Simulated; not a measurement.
# I4Re2, a composed functional: a self-consistent calculation at fixed positions

Program: an electronic-structure code (development build), plane waves with its own PAW datasets. The cell is a known structure type with other elements put in, at an estimated volume. It was generated, and needn't be a real material.

## Input

Lengths are in Å, energies in eV and positions fractional. Keys for the starting density, mixing and convergence are left out.

```yaml
crystal:
  lattice:
    - [0.0, 0.0, 6.17590284]
    - [6.16566887, 0.0, 0.0]
    - [3.08283443, 5.7901011, -3.08795142]
  atoms:
    - { symbol: I, position: [0.11811, 0.1032, 0.23622] }
    - { symbol: I, position: [0.88189, 0.8968, 0.76378] }
    - { symbol: I, position: [0.38189, 0.33942, 0.76378] }
    - { symbol: I, position: [0.61811, 0.66058, 0.23622] }
    - { symbol: Re, position: [0.25, 0.0, 0.0] }
    - { symbol: Re, position: [0.75, 0.0, 0.0] }
kpoints:
  mp_grid: { grid: [4, 4, 3], shift: [0.0, 0.0, 0.5] }
magnetization:
  spin_polarized: false
scf:
  occupations: { method: fermi_dirac }
  lower_state_search: "off"
hamiltonian:
  pseudopotentials: { kind: paw }
  xc: { exchange: { rpw86: 0.84, slater: 0.16 }, correlation: lda }
basis:
  ecutwfc: 420
```

## Result

- Free energy: -52251.5766 eV per cell, -8708.5961 eV per atom (its zero depends on the PAW datasets)
- Energy extrapolated to zero smearing: -52251.4892 eV per cell
- Valence electrons: 98
- k-points at the start of the run: 26
- Spin: not polarised

Electrons near each atom are the smooth valence density's integral over a sphere (radii in Å: I 1.40, Re 1.40). The spheres may overlap, only waves up to 11 Å⁻¹ are summed, and the values aren't ionic charges.

| Atom | Electrons |
|---|---|
| I 1 | 15.33 |
| I 2 | 15.33 |
| I 3 | 15.34 |
| I 4 | 15.34 |
| Re 5 | 14.03 |
| Re 6 | 14.03 |

Long-wave Fourier components of the smooth valence density, as its integral over the cell times exp(-iG·r), in electrons:

| h k l | d, Å | Re | Im |
|---|---|---|---|
| 0 0 1 | 5.790 | 30.2 | 0.00 |
| 0 1 1 | 5.442 | 32.1 | 0.00 |
| 0 1 0 | 5.442 | 32.1 | 0.00 |
| 1 1 1 | 3.485 | -44.4 | 0.00 |
| 1 1 -1 | 3.485 | 44.4 | 0.00 |
| 1 -1 -2 | 3.485 | -44.4 | 0.00 |
| 1 -1 0 | 3.485 | 44.4 | 0.00 |
| 0 1 2 | 3.272 | 13.2 | 0.00 |
| 0 1 -1 | 3.272 | 13.2 | 0.00 |
| 2 0 -1 | 3.088 | 24.3 | 0.00 |
| 0 2 1 | 3.083 | -21.6 | 0.00 |
| 0 0 2 | 2.895 | -22.6 | 0.00 |
| 2 0 0 | 2.725 | -11.7 | 0.00 |
| 2 0 -2 | 2.725 | -11.7 | 0.00 |

This state isn't known to be the ground state.
